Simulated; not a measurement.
# In4P6Cl2, r2SCAN: a self-consistent calculation at fixed positions

Program: an electronic-structure code (development build), plane waves with its own PAW datasets. The cell is a known structure type with other elements put in, then strained and with its atoms displaced. It was generated, and needn't be a real material.

## Input

Lengths are in Å, energies in eV and positions fractional. Keys for the starting density, mixing and convergence are left out.

```yaml
crystal:
  lattice:
    - [4.252858, 4.606678, -0.02249]
    - [4.243986, -4.598792, -0.127058]
    - [1.554369, -0.083976, -7.425611]
  atoms:
    - { symbol: In, position: [0.149632, 0.850842, 0.992424] }
    - { symbol: In, position: [0.853323, 0.140772, 0.502774] }
    - { symbol: In, position: [0.653465, 0.362723, 0.921916] }
    - { symbol: In, position: [0.350786, 0.649635, 0.417332] }
    - { symbol: P, position: [0.159308, 0.09357, 0.680892] }
    - { symbol: P, position: [0.093883, 0.172145, 0.185653] }
    - { symbol: P, position: [0.037381, 0.45427, 0.000305] }
    - { symbol: P, position: [0.457696, 0.042361, 0.496405] }
    - { symbol: P, position: [0.403108, 0.337249, 0.212428] }
    - { symbol: P, position: [0.342777, 0.425055, 0.71488] }
    - { symbol: Cl, position: [0.615715, 0.880475, 0.917971] }
    - { symbol: Cl, position: [0.874478, 0.626079, 0.431028] }
kpoints:
  mp_grid: { grid: [3, 3, 3], shift: [0.0, 0.0, 0.0] }
magnetization:
  spin_polarized: false
scf:
  occupations: { method: cold, width: 0.0113 }
  lower_state_search: "off"
hamiltonian:
  pseudopotentials: { kind: paw }
  xc: r2scan
basis:
  ecutwfc: 500
```

## Result

- Free energy: -29170.5149 eV per cell, -2430.8762 eV per atom (its zero depends on the PAW datasets)
- Energy extrapolated to zero smearing: -29170.5148 eV per cell
- Valence electrons: 96
- k-points at the start of the run: 14
- Spin: not polarised

Electrons near each atom are the smooth valence density's integral over a sphere (radii in Å: In 1.40, P 1.39, Cl 1.28). The spheres may overlap, only waves up to 11 Å⁻¹ are summed, and the values aren't ionic charges.

| Atom | Electrons |
|---|---|
| In 1 | 11.43 |
| In 2 | 11.46 |
| In 3 | 11.43 |
| In 4 | 11.43 |
| P 5 | 4.63 |
| P 6 | 4.78 |
| P 7 | 4.60 |
| P 8 | 4.46 |
| P 9 | 4.55 |
| P 10 | 4.43 |
| Cl 11 | 6.16 |
| Cl 12 | 6.16 |

Long-wave Fourier components of the smooth valence density, as its integral over the cell times exp(-iG·r), in electrons:

| h k l | d, Å | Re | Im |
|---|---|---|---|
| 0 0 1 | 7.396 | -0.14 | 0.77 |
| 1 0 0 | 6.179 | 0.08 | -4.57 |
| 0 1 0 | 6.137 | -0.48 | -3.52 |
| 0 1 1 | 5.205 | 4.01 | 4.75 |
| 1 0 1 | 5.137 | -6.72 | -4.52 |
| 1 -1 0 | 4.602 | -5.42 | 0.52 |
| 1 0 -1 | 4.426 | 5.50 | 1.36 |
| 0 1 -1 | 4.354 | -5.50 | -2.38 |
| 1 1 0 | 4.143 | 21.7 | -0.91 |
| 1 1 1 | 4.015 | 0.51 | -0.57 |
| 1 -1 -1 | 3.948 | -4.94 | -21.3 |
| 1 -1 1 | 3.868 | 3.38 | -21.4 |
| 0 0 2 | 3.698 | 29.2 | 16.8 |
| 0 1 2 | 3.454 | -4.45 | -1.67 |

This state isn't known to be the ground state.
